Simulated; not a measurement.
# Se4Cu2O10, PBE: a self-consistent calculation at fixed positions

Program: an electronic-structure code (development build), plane waves with its own PAW datasets. The cell is strained, with displaced atoms. It was generated, and needn't be a real material.

## Input

Lengths are in Å, energies in eV and positions fractional. Keys for the starting density, mixing and convergence are left out.

```yaml
crystal:
  lattice:
    - [-0.048015, 4.737249, -0.012977]
    - [6.016108, -2.429689, -0.143303]
    - [3.069799, -0.009706, -7.440741]
  atoms:
    - { symbol: Se, position: [0.208518, 0.275006, 0.176607] }
    - { symbol: Se, position: [0.941904, 0.73513, 0.312233] }
    - { symbol: Se, position: [0.80145, 0.709574, 0.83196] }
    - { symbol: Se, position: [0.094912, 0.278577, 0.659093] }
    - { symbol: Cu, position: [0.503988, 0.996727, 0.499499] }
    - { symbol: Cu, position: [0.500935, 0.986276, 0.998209] }
    - { symbol: O, position: [0.87657, 0.017769, 0.250594] }
    - { symbol: O, position: [0.134934, 0.00478, 0.732839] }
    - { symbol: O, position: [0.418698, 0.272031, 0.323472] }
    - { symbol: O, position: [0.160529, 0.763975, 0.171776] }
    - { symbol: O, position: [0.616161, 0.754615, 0.659712] }
    - { symbol: O, position: [0.843412, 0.250001, 0.82948] }
    - { symbol: O, position: [0.45705, 0.27096, 0.987051] }
    - { symbol: O, position: [0.106804, 0.768882, 0.488898] }
    - { symbol: O, position: [0.592528, 0.753921, 0.975602] }
    - { symbol: O, position: [0.876829, 0.267477, 0.511466] }
kpoints:
  mp_grid: { grid: [4, 4, 3], shift: [0.0, 0.5, 0.0] }
magnetization:
  spin_polarized: false
scf:
  occupations: { method: fermi_dirac }
  lower_state_search: "off"
hamiltonian:
  pseudopotentials: { kind: paw }
  xc: pbe
basis:
  ecutwfc: 420
```

## Result

- Free energy: -40782.7657 eV per cell, -2548.9229 eV per atom (its zero depends on the PAW datasets)
- Energy extrapolated to zero smearing: -40782.6973 eV per cell
- Valence electrons: 162
- k-points at the start of the run: 24
- Spin: not polarised

Electrons near each atom are the smooth valence density's integral over a sphere (radii in Å: Se 1.40, Cu 1.40, O 0.95). The spheres may overlap, only waves up to 11 Å⁻¹ are summed, and the values aren't ionic charges.

| Atom | Electrons |
|---|---|
| Se 1 | 16.96 |
| Se 2 | 17.74 |
| Se 3 | 16.67 |
| Se 4 | 17.07 |
| Cu 5 | 18.98 |
| Cu 6 | 19.62 |
| O 7 | 5.84 |
| O 8 | 5.82 |
| O 9 | 5.94 |
| O 10 | 6.21 |
| O 11 | 5.86 |
| O 12 | 5.74 |
| O 13 | 5.59 |
| O 14 | 5.82 |
| O 15 | 5.83 |
| O 16 | 5.92 |

Long-wave Fourier components of the smooth valence density, as its integral over the cell times exp(-iG·r), in electrons:

| h k l | d, Å | Re | Im |
|---|---|---|---|
| 0 0 1 | 7.362 | -0.67 | -0.33 |
| 0 1 1 | 5.617 | -1.37 | 1.55 |
| 0 1 0 | 5.481 | 35.1 | 0.96 |
| 1 -1 0 | 4.382 | 1.07 | -1.81 |
| 1 0 0 | 4.315 | -0.34 | 0.23 |
| 1 -1 -1 | 4.053 | 25.5 | -1.59 |
| 1 0 1 | 4.023 | -33.9 | 0.74 |
| 0 1 2 | 3.863 | 1.79 | -0.71 |
| 0 1 -1 | 3.732 | -1.84 | 3.97 |
| 0 0 2 | 3.681 | 4.02 | -0.53 |
| 1 -1 1 | 3.531 | -5.19 | -0.59 |
| 1 0 -1 | 3.481 | -0.10 | 4.69 |
| 1 -2 -1 | 3.075 | -18.1 | 1.88 |
| 1 -1 -2 | 3.063 | -76.1 | 7.43 |

This state isn't known to be the ground state.
